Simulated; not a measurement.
# Na4HgP2, PBE: a self-consistent calculation at fixed positions

Program: an electronic-structure code (development build), plane waves with its own PAW datasets. The cell is strained, with displaced atoms. It was generated, and needn't be a real material.

## Input

Lengths are in Å, energies in eV and positions fractional. Keys for the starting density, mixing and convergence are left out.

```yaml
crystal:
  lattice:
    - [5.005679, 0.016042, 0.000323]
    - [-2.488946, 4.356088, 0.002155]
    - [-0.008715, -2.904873, 8.502869]
  atoms:
    - { symbol: Na, position: [0.195812, 0.423297, 0.639833] }
    - { symbol: Na, position: [0.78978, 0.574789, 0.395631] }
    - { symbol: Hg, position: [0.029062, 0.033929, 0.03528] }
    - { symbol: P, position: [0.074169, 0.16987, 0.280078] }
    - { symbol: P, position: [0.9001, 0.803885, 0.708109] }
    - { symbol: Na, position: [0.406979, 0.812833, 0.209577] }
    - { symbol: Na, position: [0.616535, 0.221184, 0.803946] }
kpoints:
  mp_grid: { grid: [4, 4, 2], shift: [0.5, 0.5, 0.0] }
magnetization:
  spin_polarized: false
scf:
  occupations: { method: fermi_dirac }
  lower_state_search: "off"
hamiltonian:
  pseudopotentials: { kind: paw }
  xc: pbe
basis:
  ecutwfc: 420
```

## Result

- Free energy: -21271.9915 eV per cell, -3038.8559 eV per atom (its zero depends on the PAW datasets)
- Energy extrapolated to zero smearing: -21271.9907 eV per cell
- Valence electrons: 66
- k-points at the start of the run: 16
- Spin: not polarised

Electrons near each atom are the smooth valence density's integral over a sphere (radii in Å: Na 1.40, Hg 1.40, P 1.39). The spheres may overlap, only waves up to 11 Å⁻¹ are summed, and the values aren't ionic charges.

| Atom | Electrons |
|---|---|
| Na 1 | 8.28 |
| Na 2 | 8.29 |
| Hg 3 | 18.84 |
| P 4 | 4.91 |
| P 5 | 4.30 |
| Na 6 | 8.28 |
| Na 7 | 8.25 |

Long-wave Fourier components of the smooth valence density, as its integral over the cell times exp(-iG·r), in electrons:

| h k l | d, Å | Re | Im |
|---|---|---|---|
| 0 0 1 | 8.504 | 8.96 | -2.94 |
| 0 1 -1 | 4.301 | 13.1 | 1.71 |
| 1 0 0 | 4.293 | 13.4 | -1.32 |
| 1 -1 0 | 4.269 | 11.4 | 0.15 |
| 0 0 2 | 4.252 | -3.76 | -6.22 |
| 0 1 0 | 4.130 | 8.51 | -3.54 |
| 1 0 -1 | 4.120 | 9.70 | -1.49 |
| 1 -1 1 | 4.100 | 10.0 | -1.99 |
| 0 1 -2 | 3.600 | 4.85 | 4.85 |
| 1 0 1 | 3.597 | 4.46 | -5.10 |
| 1 -1 -1 | 3.583 | 6.49 | 4.03 |
| 0 1 1 | 3.318 | 34.7 | -9.66 |
| 1 0 -2 | 3.311 | 35.2 | 7.13 |
| 1 -1 2 | 3.301 | 35.1 | -8.92 |

This state isn't known to be the ground state.
